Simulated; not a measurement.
# Ag4Ho, PBE with spin-orbit coupling: a self-consistent calculation at fixed positions

Program: an electronic-structure code (development build), plane waves with its own PAW datasets. The cell is a known structure type with other elements put in, then strained and with its atoms displaced. It was generated, and needn't be a real material.

## Input

Lengths are in Å, energies in eV and positions fractional. Keys for the starting density, mixing and convergence are left out.

```yaml
crystal:
  lattice:
    - [-0.0028, 0.007877, 4.372291]
    - [3.539601, -3.462917, 2.177636]
    - [3.515727, 3.436243, -2.182099]
  atoms:
    - { symbol: Ag, position: [0.409889, 0.819651, 0.581161] }
    - { symbol: Ag, position: [0.227061, 0.329139, 0.711084] }
    - { symbol: Ag, position: [0.650439, 0.161288, 0.463141] }
    - { symbol: Ag, position: [0.779557, 0.567984, 0.136167] }
    - { symbol: Ho, position: [0.00039, 0.957373, 0.032587], spin: 4, spin_axis: [0.65365, 0.63887, -0.4057] }
kpoints:
  mp_grid: { grid: [5, 4, 4], shift: [0.5, 0.5, 0.0] }
magnetization:
  noncollinear: true
  spin_orbit: true
scf:
  occupations: { method: fermi_dirac, width: 0.0768 }
hamiltonian:
  pseudopotentials: { kind: paw_fr }
  xc: pbe
basis:
  ecutwfc: 420
```

## Result

- Free energy: -41703.9301 eV per cell, -8340.7860 eV per atom (its zero depends on the PAW datasets)
- Energy extrapolated to zero smearing: -41703.8881 eV per cell
- Valence electrons: 97
- k-points at the start of the run: 80
- Spin: spinor wavefunctions
- Total spin moment of the cell: about (1.2, 2.6, -1.7) μB

Electrons near each atom are the smooth valence density's integral over a sphere (radii in Å: Ag 1.40, Ho 1.40). The spheres may overlap, only waves up to 11 Å⁻¹ are summed, and the values aren't ionic charges. The spin moments are the program's own, under a smooth weight round each atom that overlaps its neighbours', so an atom can show some of a neighbour's spin and they needn't add up to the total.

| Atom | Electrons | Spin moment (x, y, z), μB |
|---|---|---|
| Ag 1 | 18.13 | 0.00, 0.00, 0.00 |
| Ag 2 | 18.12 | 0.00, 0.00, 0.00 |
| Ag 3 | 18.15 | 0.00, 0.00, 0.00 |
| Ag 4 | 18.01 | 0.00, 0.00, 0.00 |
| Ho 5 | 18.89 | 1.14, 2.49, -1.63 |

Long-wave Fourier components of the smooth valence density, as its integral over the cell times exp(-iG·r), in electrons:

| h k l | d, Å | Re | Im |
|---|---|---|---|
| 0 1 0 | 4.954 | 9.66 | -2.01 |
| 0 0 1 | 4.917 | -6.23 | 4.15 |
| 1 0 -1 | 3.719 | 4.08 | 15.2 |
| 1 1 0 | 3.714 | 0.23 | -3.71 |
| 1 0 0 | 3.700 | -0.59 | 3.81 |
| 1 1 -1 | 3.688 | 8.22 | 4.67 |
| 0 1 1 | 3.528 | 3.12 | 12.6 |
| 0 1 -1 | 3.453 | -13.2 | 9.60 |
| 1 -1 -1 | 2.560 | 48.0 | -18.4 |
| 1 2 0 | 2.553 | 49.4 | 17.4 |
| 1 1 1 | 2.547 | 2.21 | -12.0 |
| 1 0 -2 | 2.545 | 2.16 | 15.5 |
| 1 -1 0 | 2.539 | 2.80 | -2.17 |
| 1 2 -1 | 2.530 | -5.69 | 7.57 |

This state isn't known to be the ground state. An open f shell has many self-consistent states, and a run often ends in a higher one.
